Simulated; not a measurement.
# Sc3OsC4, PBE with spin-orbit coupling: a self-consistent calculation at fixed positions

Program: an electronic-structure code (development build), plane waves with its own PAW datasets. The cell matches entry 4302611 of the Crystallography Open Database, at 1.012 times its volume per atom.

## Input

Lengths are in Å, energies in eV and positions fractional. Keys for the starting density, mixing and convergence are left out.

```yaml
crystal:
  lattice:
    - [0.0, 4.496684, 0.0]
    - [3.339937, 0.0, 0.0]
    - [1.669969, 2.248342, -6.20234]
  atoms:
    - { symbol: Sc, position: [0.5, 0.0, 0.0] }
    - { symbol: Sc, position: [0.19096, 0.19096, 0.61808] }
    - { symbol: Sc, position: [0.80904, 0.80904, 0.38192] }
    - { symbol: Os, position: [0.0, 0.5, 0.0], spin: 2, spin_axis: [0.24539, 0.33038, -0.91139] }
    - { symbol: C, position: [0.53279, 0.37139, 0.25722] }
    - { symbol: C, position: [0.20999, 0.37139, 0.25722] }
    - { symbol: C, position: [0.46721, 0.62861, 0.74278] }
    - { symbol: C, position: [0.79001, 0.62861, 0.74278] }
kpoints:
  mp_grid: { grid: [4, 6, 3], shift: [0.5, 0.5, 0.0] }
magnetization:
  noncollinear: true
  spin_orbit: true
scf:
  occupations: { method: fermi_dirac, width: 0.0652 }
hamiltonian:
  pseudopotentials: { kind: paw_fr }
  xc: pbe
basis:
  ecutwfc: 420
```

## Result

- Free energy: -18828.7067 eV per cell, -2353.5883 eV per atom (its zero depends on the PAW datasets)
- Energy extrapolated to zero smearing: -18828.6878 eV per cell
- Valence electrons: 65
- k-points at the start of the run: 36
- Spin: spinor wavefunctions, with every site's spin moment under 0.01 μB

Electrons near each atom are the smooth valence density's integral over a sphere (radii in Å: Sc 1.40, Os 1.40, C 1.06). The spheres may overlap, only waves up to 11 Å⁻¹ are summed, and the values aren't ionic charges.

| Atom | Electrons |
|---|---|
| Sc 1 | 10.01 |
| Sc 2 | 9.87 |
| Sc 3 | 9.87 |
| Os 4 | 15.10 |
| C 5 | 4.12 |
| C 6 | 4.12 |
| C 7 | 4.12 |
| C 8 | 4.12 |

Long-wave Fourier components of the smooth valence density, as its integral over the cell times exp(-iG·r), in electrons:

| h k l | d, Å | Re | Im |
|---|---|---|---|
| 0 0 1 | 6.202 | 8.76 | 0.00 |
| 1 0 0 | 4.228 | 5.25 | 0.00 |
| 1 0 1 | 4.228 | 5.25 | 0.00 |
| 0 1 1 | 3.225 | -5.06 | 0.00 |
| 0 1 0 | 3.225 | -5.06 | 0.00 |
| 0 0 2 | 3.101 | 7.44 | 0.00 |
| 1 0 2 | 3.044 | -5.01 | 0.00 |
| 1 0 -1 | 3.044 | -5.01 | 0.00 |
| 1 1 1 | 2.681 | 2.21 | 0.00 |
| 1 -1 0 | 2.681 | 2.21 | 0.00 |
| 0 1 2 | 2.598 | -5.93 | 0.00 |
| 0 1 -1 | 2.598 | -5.93 | 0.00 |
| 1 1 2 | 2.461 | -20.3 | 0.00 |
| 1 -1 -1 | 2.461 | -20.3 | 0.00 |

This state isn't known to be the ground state.
